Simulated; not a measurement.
# Ho2O2I2, a composed functional: a self-consistent calculation at fixed positions

Program: an electronic-structure code (development build), plane waves with its own PAW datasets. The cell is a known structure type with other elements put in, at an estimated volume. It was generated, and needn't be a real material.

## Input

Lengths are in Å, energies in eV and positions fractional. Keys for the starting density, mixing and convergence are left out.

```yaml
crystal:
  lattice:
    - [4.028814, 0.0, 0.0]
    - [0.0, 4.028814, 0.0]
    - [0.0, 0.0, 8.872336]
  atoms:
    - { symbol: Ho, position: [0.0, 0.5, 0.135], spin: 4.0 }
    - { symbol: Ho, position: [0.5, 0.0, 0.865], spin: -4.0 }
    - { symbol: O, position: [0.0, 0.0, 0.0] }
    - { symbol: O, position: [0.5, 0.5, 0.0] }
    - { symbol: I, position: [0.0, 0.5, 0.66] }
    - { symbol: I, position: [0.5, 0.0, 0.34] }
kpoints:
  mp_grid: { grid: [5, 5, 2], shift: [0, 0, 0] }
magnetization:
  spin_polarized: true
scf:
  occupations: { method: gaussian, width: 0.0582 }
hamiltonian:
  pseudopotentials: { kind: paw }
  xc: { exchange: pbesol, correlation: pbesol, exx: { coeff: 0.088 } }
basis:
  ecutwfc: 420
```

## Result

- Free energy: -38453.1383 eV per cell, -6408.8564 eV per atom (its zero depends on the PAW datasets)
- Energy extrapolated to zero smearing: -38453.1383 eV per cell
- Valence electrons: 88
- k-points at the start of the run: 12
- Spin: collinear
- Total spin moment of the cell: about 0.0 μB

Electrons near each atom are the smooth valence density's integral over a sphere (radii in Å: Ho 1.40, O 0.95, I 1.40). The spheres may overlap, only waves up to 11 Å⁻¹ are summed, and the values aren't ionic charges. The spin moments are the program's own, from other spheres that don't overlap.

| Atom | Electrons | Spin moment, μB |
|---|---|---|
| Ho 1 | 18.70 | 3.91 |
| Ho 2 | 18.70 | -3.91 |
| O 3 | 5.66 | 0.00 |
| O 4 | 5.66 | 0.00 |
| I 5 | 15.13 | 0.00 |
| I 6 | 15.13 | 0.00 |

Long-wave Fourier components of the smooth valence density, as its integral over the cell times exp(-iG·r), in electrons:

| h k l | d, Å | Re | Im |
|---|---|---|---|
| 0 0 1 | 8.872 | 20.6 | 0.00 |
| 0 0 2 | 4.436 | -4.42 | 0.00 |
| 0 1 1 | 3.668 | 0.00 | 2.59 |
| 0 1 -1 | 3.668 | 0.00 | -2.59 |
| 1 0 1 | 3.668 | 0.00 | -2.59 |
| 1 0 -1 | 3.668 | 0.00 | 2.59 |
| 0 1 2 | 2.982 | 0.00 | 44.7 |
| 0 1 -2 | 2.982 | 0.00 | -44.7 |
| 1 0 2 | 2.982 | 0.00 | -44.7 |
| 1 0 -2 | 2.982 | 0.00 | 44.7 |
| 0 0 3 | 2.957 | 6.78 | 0.00 |
| 1 1 0 | 2.849 | -36.3 | 0.00 |
| 1 -1 0 | 2.849 | -36.3 | 0.00 |
| 1 1 1 | 2.712 | 1.83 | 0.00 |

This state isn't known to be the ground state. An open f shell has many self-consistent states, and a run often ends in a higher one.
